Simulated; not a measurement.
# Rb2C6N2, a composed functional: a self-consistent calculation at fixed positions

Program: an electronic-structure code (development build), plane waves with its own PAW datasets. The cell is a known structure type with other elements put in, then strained and with its atoms displaced. It was generated, and needn't be a real material.

## Input

Lengths are in Å, energies in eV and positions fractional. Keys for the starting density, mixing and convergence are left out.

```yaml
crystal:
  lattice:
    - [5.375552, -0.032618, -0.051313]
    - [-0.029821, 5.025025, -0.054177]
    - [-0.043445, -0.050172, 4.621226]
  atoms:
    - { symbol: Rb, position: [0.983241, 0.499757, 0.598446] }
    - { symbol: Rb, position: [0.502657, 0.014343, 0.395751] }
    - { symbol: C, position: [0.990857, 0.982562, 0.2368] }
    - { symbol: C, position: [0.500437, 0.504484, 0.749466] }
    - { symbol: C, position: [0.197498, 0.990811, 0.875347] }
    - { symbol: C, position: [0.814449, 0.995875, 0.883188] }
    - { symbol: C, position: [0.692672, 0.492638, 0.147847] }
    - { symbol: C, position: [0.292749, 0.498025, 0.137368] }
    - { symbol: "N", position: [0.007227, 0.009113, 0.987858] }
    - { symbol: "N", position: [0.50681, 0.495355, 0.00301] }
kpoints:
  mp_grid: { grid: [4, 4, 4], shift: [0.5, 0.5, 0.5] }
magnetization:
  spin_polarized: false
scf:
  occupations: { method: fermi_dirac }
  lower_state_search: "off"
hamiltonian:
  pseudopotentials: { kind: paw }
  xc: { exchange: { b88: 0.74, rpw86: 0.26 }, correlation: pbesol }
basis:
  ecutwfc: 420
```

## Result

- Free energy: -8850.1997 eV per cell, -885.0200 eV per atom (its zero depends on the PAW datasets)
- Energy extrapolated to zero smearing: -8850.0957 eV per cell
- Valence electrons: 52
- k-points at the start of the run: 32
- Spin: not polarised

Electrons near each atom are the smooth valence density's integral over a sphere (radii in Å: Rb 1.40, C 1.06, N 1.02). The spheres may overlap, only waves up to 11 Å⁻¹ are summed, and the values aren't ionic charges.

| Atom | Electrons |
|---|---|
| Rb 1 | 7.62 |
| Rb 2 | 7.61 |
| C 3 | 4.57 |
| C 4 | 4.49 |
| C 5 | 4.56 |
| C 6 | 4.72 |
| C 7 | 4.45 |
| C 8 | 4.01 |
| N 9 | 7.00 |
| N 10 | 6.56 |

Long-wave Fourier components of the smooth valence density, as its integral over the cell times exp(-iG·r), in electrons:

| h k l | d, Å | Re | Im |
|---|---|---|---|
| 1 0 0 | 5.375 | 0.26 | 0.85 |
| 0 1 0 | 5.024 | -0.01 | -0.40 |
| 0 0 1 | 4.620 | 6.58 | -0.54 |
| 1 -1 0 | 3.693 | 5.69 | -1.31 |
| 1 1 0 | 3.648 | 6.01 | 0.14 |
| 1 0 -1 | 3.537 | 0.37 | -4.02 |
| 1 0 1 | 3.471 | 0.67 | 2.69 |
| 0 1 -1 | 3.438 | 1.28 | 2.93 |
| 0 1 1 | 3.364 | 0.59 | -2.69 |
| 1 1 -1 | 2.904 | 13.6 | -0.43 |
| 1 -1 1 | 2.889 | 14.3 | 0.86 |
| 1 -1 -1 | 2.881 | 14.4 | 0.21 |
| 1 1 1 | 2.824 | 15.1 | 0.23 |
| 2 0 0 | 2.687 | 10.4 | 0.23 |

This state isn't known to be the ground state.
